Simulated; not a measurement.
# B2Ir3Y, PBE: a self-consistent calculation at fixed positions

Program: an electronic-structure code (development build), plane waves with its own PAW datasets. The cell is a crystal's, with a point defect. It was generated, and needn't be a real material.

## Input

Lengths are in Å, energies in eV and positions fractional. Keys for the starting density, mixing and convergence are left out.

```yaml
crystal:
  lattice:
    - [2.706087, 4.677116, 0.000348]
    - [2.708961, -4.678777, -0.001319]
    - [0.02104, -0.000556, -3.089502]
  atoms:
    - { symbol: B, position: [0.355713, 0.637374, 0.990908] }
    - { symbol: Ir, position: [0.690211, 0.341185, 0.012468] }
    - { symbol: "Y", position: [0.023249, 0.993995, 0.954005] }
    - { symbol: Ir, position: [0.47351, 0.002798, 0.508409] }
    - { symbol: B, position: [0.990018, 0.474126, 0.495233] }
    - { symbol: Ir, position: [0.523427, 0.529786, 0.563091] }
kpoints:
  mp_grid: { grid: [4, 4, 6], shift: [0.5, 0.0, 0.0] }
magnetization:
  spin_polarized: false
scf:
  occupations: { method: fermi_dirac }
  lower_state_search: "off"
hamiltonian:
  pseudopotentials: { kind: paw }
  xc: pbe
basis:
  ecutwfc: 420
```

## Result

- Free energy: -39960.6984 eV per cell, -6660.1164 eV per atom (its zero depends on the PAW datasets)
- Energy extrapolated to zero smearing: -39960.6411 eV per cell
- Valence electrons: 68
- k-points at the start of the run: 48
- Spin: not polarised

Electrons near each atom are the smooth valence density's integral over a sphere (radii in Å: B 1.15, Ir 1.40, Y 1.40). The spheres may overlap, only waves up to 11 Å⁻¹ are summed, and the values aren't ionic charges.

| Atom | Electrons |
|---|---|
| B 1 | 3.28 |
| Ir 2 | 17.60 |
| Y 3 | 9.09 |
| Ir 4 | 16.84 |
| B 5 | 2.85 |
| Ir 6 | 17.11 |

Long-wave Fourier components of the smooth valence density, as its integral over the cell times exp(-iG·r), in electrons:

| h k l | d, Å | Re | Im |
|---|---|---|---|
| 0 1 0 | 4.688 | -2.80 | -7.43 |
| 1 0 0 | 4.685 | -23.1 | 9.57 |
| 1 -1 0 | 4.678 | -2.55 | -12.0 |
| 0 0 1 | 3.090 | -4.18 | 5.35 |
| 1 1 0 | 2.708 | 12.9 | -6.80 |
| 1 -2 0 | 2.703 | -2.05 | -6.23 |
| 2 -1 0 | 2.702 | 12.2 | -0.27 |
| 0 1 1 | 2.587 | -2.18 | -8.46 |
| 1 0 1 | 2.586 | 15.9 | 4.31 |
| 1 -1 -1 | 2.578 | 0.90 | -9.90 |
| 1 -1 1 | 2.578 | 0.06 | -0.91 |
| 1 0 -1 | 2.572 | 14.9 | 8.91 |
| 0 1 -1 | 2.572 | 0.35 | -6.03 |
| 0 2 0 | 2.344 | 15.6 | 3.55 |

This state isn't known to be the ground state.
